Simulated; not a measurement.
# Br4Be2, r2SCAN: a self-consistent calculation at fixed positions

Program: an electronic-structure code (development build), plane waves with its own PAW datasets. The cell is a known structure type with other elements put in, then strained and with its atoms displaced. It was generated, and needn't be a real material.

## Input

Lengths are in Å, energies in eV and positions fractional. Keys for the starting density, mixing and convergence are left out.

```yaml
crystal:
  lattice:
    - [-0.011727, -0.07902, 5.43509]
    - [5.473504, 0.020312, -0.011708]
    - [2.76169, 5.408241, -2.797483]
  atoms:
    - { symbol: Br, position: [0.140308, 0.061695, 0.250415] }
    - { symbol: Br, position: [0.881318, 0.93639, 0.731362] }
    - { symbol: Br, position: [0.336415, 0.398926, 0.73976] }
    - { symbol: Br, position: [0.630459, 0.675705, 0.229575] }
    - { symbol: Be, position: [0.26385, 0.006158, 0.965208] }
    - { symbol: Be, position: [0.767211, 0.006129, 0.022993] }
kpoints:
  mp_grid: { grid: [4, 4, 4], shift: [0.0, 0.0, 0.0] }
magnetization:
  spin_polarized: false
scf:
  occupations: { method: tetrahedron }
  lower_state_search: "off"
hamiltonian:
  pseudopotentials: { kind: paw }
  xc: r2scan
basis:
  ecutwfc: 500
```

## Result

- Free energy: -11364.3548 eV per cell, -1894.0591 eV per atom (its zero depends on the PAW datasets)
- Valence electrons: 32
- k-points at the start of the run: 36
- Spin: not polarised

Electrons near each atom are the smooth valence density's integral over a sphere (radii in Å: Br 1.40, Be 1.31). The spheres may overlap, only waves up to 11 Å⁻¹ are summed, and the values aren't ionic charges.

| Atom | Electrons |
|---|---|
| Br 1 | 6.20 |
| Br 2 | 6.15 |
| Br 3 | 6.11 |
| Br 4 | 6.20 |
| Be 5 | 2.08 |
| Be 6 | 1.99 |

Long-wave Fourier components of the smooth valence density, as its integral over the cell times exp(-iG·r), in electrons:

| h k l | d, Å | Re | Im |
|---|---|---|---|
| 0 0 1 | 5.357 | 2.14 | 0.14 |
| 1 0 -1 | 4.902 | -1.74 | -0.88 |
| 0 1 1 | 4.888 | 5.14 | -1.33 |
| 0 1 0 | 4.860 | 5.09 | 1.43 |
| 1 0 0 | 4.791 | 0.94 | -1.13 |
| 1 -1 -1 | 3.864 | 3.26 | -0.26 |
| 1 1 0 | 3.848 | 1.12 | 0.06 |
| 1 -1 -2 | 3.172 | -12.5 | 0.26 |
| 1 1 -1 | 3.148 | 11.3 | -2.04 |
| 1 1 1 | 3.103 | -11.6 | 0.15 |
| 1 -1 0 | 3.097 | 11.4 | 1.63 |
| 1 0 -2 | 3.024 | -1.65 | 0.53 |
| 0 1 2 | 3.001 | -0.34 | -0.78 |
| 0 1 -1 | 2.981 | -1.64 | 1.44 |

This state isn't known to be the ground state.
